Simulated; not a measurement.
# CH4, r2SCAN: a self-consistent calculation at fixed positions

Program: an electronic-structure code (development build), plane waves with its own PAW datasets. The system is an isolated atom, molecule or cluster in a periodic box.

## Input

Lengths are in Å, energies in eV and positions fractional. Keys for the starting density, mixing and convergence are left out.

```yaml
crystal:
  lattice:
    - [9.669238, 0.0, 0.0]
    - [0.0, 9.752254, 0.0]
    - [0.0, 0.0, 9.612668]
  atoms:
    - { symbol: C, position: [0.480698126, 0.489915161, 0.52121369] }
    - { symbol: H, position: [0.41917714, 0.415608934, 0.578356016] }
    - { symbol: H, position: [0.482828583, 0.584391066, 0.575969499] }
    - { symbol: H, position: [0.58082286, 0.450023659, 0.505003556] }
    - { symbol: H, position: [0.432502783, 0.50505031, 0.421643984] }
kpoints:
  mp_grid: { grid: [1, 1, 1], shift: [0.0, 0.0, 0.0] }
magnetization:
  spin_polarized: false
scf:
  occupations: { method: cold, width: 0.0604 }
  lower_state_search: "off"
hamiltonian:
  pseudopotentials: { kind: paw }
  xc: r2scan
total_charge: 1
basis:
  ecutwfc: 500
```

## Result

- Free energy: -304.0985 eV per cell, -60.8197 eV per atom (its zero depends on the PAW datasets)
- Energy extrapolated to zero smearing: -304.0941 eV per cell
- Valence electrons: 7
- k-points at the start of the run: 1
- Spin: not polarised

Electrons near each atom are the smooth valence density's integral over a sphere (radii in Å: C 1.06, H 0.66). The spheres may overlap, only waves up to 11 Å⁻¹ are summed, and the values aren't ionic charges.

| Atom | Electrons |
|---|---|
| C 1 | 4.47 |
| H 2 | 0.76 |
| H 3 | 0.84 |
| H 4 | 0.84 |
| H 5 | 0.78 |

Long-wave Fourier components of the smooth valence density, as its integral over the cell times exp(-iG·r), in electrons:

| h k l | d, Å | Re | Im |
|---|---|---|---|
| 0 1 0 | 9.752 | -6.48 | -0.43 |
| 1 0 0 | 9.669 | -6.45 | -0.82 |
| 0 0 1 | 9.613 | -6.44 | 0.87 |
| 1 1 0 | 6.866 | 5.95 | 1.10 |
| 1 -1 0 | 6.866 | 6.01 | 0.39 |
| 0 1 1 | 6.846 | 6.01 | -0.34 |
| 0 1 -1 | 6.846 | 5.93 | 1.16 |
| 1 0 1 | 6.817 | 6.05 | -0.10 |
| 1 0 -1 | 6.817 | 5.82 | 1.52 |
| 1 1 1 | 5.587 | -5.60 | -0.34 |
| 1 1 -1 | 5.587 | -5.38 | -1.64 |
| 1 -1 1 | 5.587 | -5.59 | 0.45 |
| 1 -1 -1 | 5.587 | -5.45 | -1.06 |
| 0 2 0 | 4.876 | 5.15 | 0.74 |

This state isn't known to be the ground state.
